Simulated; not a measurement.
# HBa2ZnO6, a composed functional: a self-consistent calculation at fixed positions

Program: an electronic-structure code (development build), plane waves with its own PAW datasets. The cell is a known structure type with other elements put in, at an estimated volume. It was generated, and needn't be a real material.

## Input

Lengths are in Å, energies in eV and positions fractional. Keys for the starting density, mixing and convergence are left out.

```yaml
crystal:
  lattice:
    - [0.0, 3.98522, 3.98522]
    - [3.98522, 0.0, 3.98522]
    - [3.98522, 3.98522, 0.0]
  atoms:
    - { symbol: H, position: [0.0, 0.0, 0.0] }
    - { symbol: Ba, position: [0.25, 0.25, 0.25] }
    - { symbol: Ba, position: [0.75, 0.75, 0.75] }
    - { symbol: Zn, position: [0.5, 0.5, 0.5] }
    - { symbol: O, position: [0.776, 0.224, 0.224] }
    - { symbol: O, position: [0.224, 0.776, 0.224] }
    - { symbol: O, position: [0.224, 0.776, 0.776] }
    - { symbol: O, position: [0.776, 0.224, 0.776] }
    - { symbol: O, position: [0.224, 0.224, 0.776] }
    - { symbol: O, position: [0.776, 0.776, 0.224] }
kpoints:
  mp_grid: { grid: [4, 4, 4], shift: [0.0, 0.0, 0.0] }
magnetization:
  spin_polarized: false
scf:
  occupations: { method: fermi_dirac }
  lower_state_search: "off"
hamiltonian:
  pseudopotentials: { kind: paw }
  xc: { exchange: pbe, correlation: pbe }
basis:
  ecutwfc: 420
```

## Result

- Free energy: -18631.2263 eV per cell, -1863.1226 eV per atom (its zero depends on the PAW datasets)
- Energy extrapolated to zero smearing: -18631.0113 eV per cell
- Valence electrons: 69
- k-points at the start of the run: 8
- Spin: not polarised

Electrons near each atom are the smooth valence density's integral over a sphere (radii in Å: H 0.66, Ba 1.40, Zn 1.40, O 0.95). The spheres may overlap, only waves up to 11 Å⁻¹ are summed, and the values aren't ionic charges.

| Atom | Electrons |
|---|---|
| H 1 | 0.36 |
| Ba 2 | 7.42 |
| Ba 3 | 7.42 |
| Zn 4 | 11.19 |
| O 5 | 5.41 |
| O 6 | 5.41 |
| O 7 | 5.41 |
| O 8 | 5.41 |
| O 9 | 5.41 |
| O 10 | 5.41 |

Long-wave Fourier components of the smooth valence density, as its integral over the cell times exp(-iG·r), in electrons:

| h k l | d, Å | Re | Im |
|---|---|---|---|
| 1 1 1 | 4.602 | -4.08 | 0.00 |
| 0 0 1 | 4.602 | -4.08 | 0.00 |
| 0 1 0 | 4.602 | -4.08 | 0.00 |
| 1 0 0 | 4.602 | -4.08 | 0.00 |
| 0 1 1 | 3.985 | 10.3 | 0.00 |
| 1 0 1 | 3.985 | 10.3 | 0.00 |
| 1 1 0 | 3.985 | 10.3 | 0.00 |
| 1 2 1 | 2.818 | 6.96 | 0.00 |
| 2 1 1 | 2.818 | 6.96 | 0.00 |
| 0 1 -1 | 2.818 | 6.96 | 0.00 |
| 1 0 -1 | 2.818 | 6.96 | 0.00 |
| 1 1 2 | 2.818 | 6.96 | 0.00 |
| 1 -1 0 | 2.818 | 6.96 | 0.00 |
| 0 2 1 | 2.403 | -8.12 | 0.00 |

This state isn't known to be the ground state.
